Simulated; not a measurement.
# H4Hg4, a composed functional: a self-consistent calculation at fixed positions

Program: an electronic-structure code (development build), plane waves with its own PAW datasets. The cell is a known structure type with other elements put in, at an estimated volume. It was generated, and needn't be a real material.

## Input

Lengths are in Å, energies in eV and positions fractional. Keys for the starting density, mixing and convergence are left out.

```yaml
crystal:
  lattice:
    - [0.0, 3.492577, 0.0]
    - [3.492577, 0.0, 0.0]
    - [1.746288, 1.746288, -9.491064]
  atoms:
    - { symbol: H, position: [0.197, 0.197, 0.606] }
    - { symbol: H, position: [0.947, 0.447, 0.106] }
    - { symbol: H, position: [0.553, 0.053, 0.894] }
    - { symbol: H, position: [0.803, 0.803, 0.394] }
    - { symbol: Hg, position: [0.352, 0.352, 0.296] }
    - { symbol: Hg, position: [0.102, 0.602, 0.796] }
    - { symbol: Hg, position: [0.398, 0.898, 0.204] }
    - { symbol: Hg, position: [0.648, 0.648, 0.704] }
kpoints:
  mp_grid: { grid: [5, 5, 2], shift: [0.5, 0.5, 0.0] }
magnetization:
  spin_polarized: false
scf:
  occupations: { method: fermi_dirac }
  lower_state_search: "off"
hamiltonian:
  pseudopotentials: { kind: paw }
  xc:
    exchange: { pbe: { weight: 1.0, kappa: 0.668, mu: 0.1359 } }
    correlation: lda
basis:
  ecutwfc: 420
```

## Result

- Free energy: -55092.0093 eV per cell, -6886.5012 eV per atom (its zero depends on the PAW datasets)
- Energy extrapolated to zero smearing: -55091.9718 eV per cell
- Valence electrons: 84
- k-points at the start of the run: 18
- Spin: not polarised

Electrons near each atom are the smooth valence density's integral over a sphere (radii in Å: H 0.66, Hg 1.40). The spheres may overlap, only waves up to 11 Å⁻¹ are summed, and the values aren't ionic charges.

| Atom | Electrons |
|---|---|
| H 1 | 0.55 |
| H 2 | 0.55 |
| H 3 | 0.55 |
| H 4 | 0.55 |
| Hg 5 | 20.76 |
| Hg 6 | 20.76 |
| Hg 7 | 20.76 |
| Hg 8 | 20.76 |

Long-wave Fourier components of the smooth valence density, as its integral over the cell times exp(-iG·r), in electrons:

| h k l | d, Å | Re | Im |
|---|---|---|---|
| 0 0 2 | 4.745 | -53.6 | 0.00 |
| 0 1 1 | 3.435 | -16.0 | -16.0 |
| 1 0 1 | 3.435 | -16.0 | 16.0 |
| 0 1 0 | 3.435 | -16.0 | 16.0 |
| 1 0 0 | 3.435 | -16.0 | -16.0 |
| 0 1 2 | 3.058 | 22.6 | -22.6 |
| 0 1 -1 | 3.058 | 22.6 | 22.6 |
| 1 0 2 | 3.058 | 22.6 | 22.6 |
| 1 0 -1 | 3.058 | 22.6 | -22.6 |
| 0 1 3 | 2.570 | 2.67 | 2.67 |
| 0 1 -2 | 2.570 | 2.67 | -2.67 |
| 1 0 3 | 2.570 | 2.67 | -2.67 |
| 1 0 -2 | 2.570 | 2.67 | 2.67 |
| 1 1 2 | 2.390 | -13.0 | 0.00 |

This state isn't known to be the ground state.
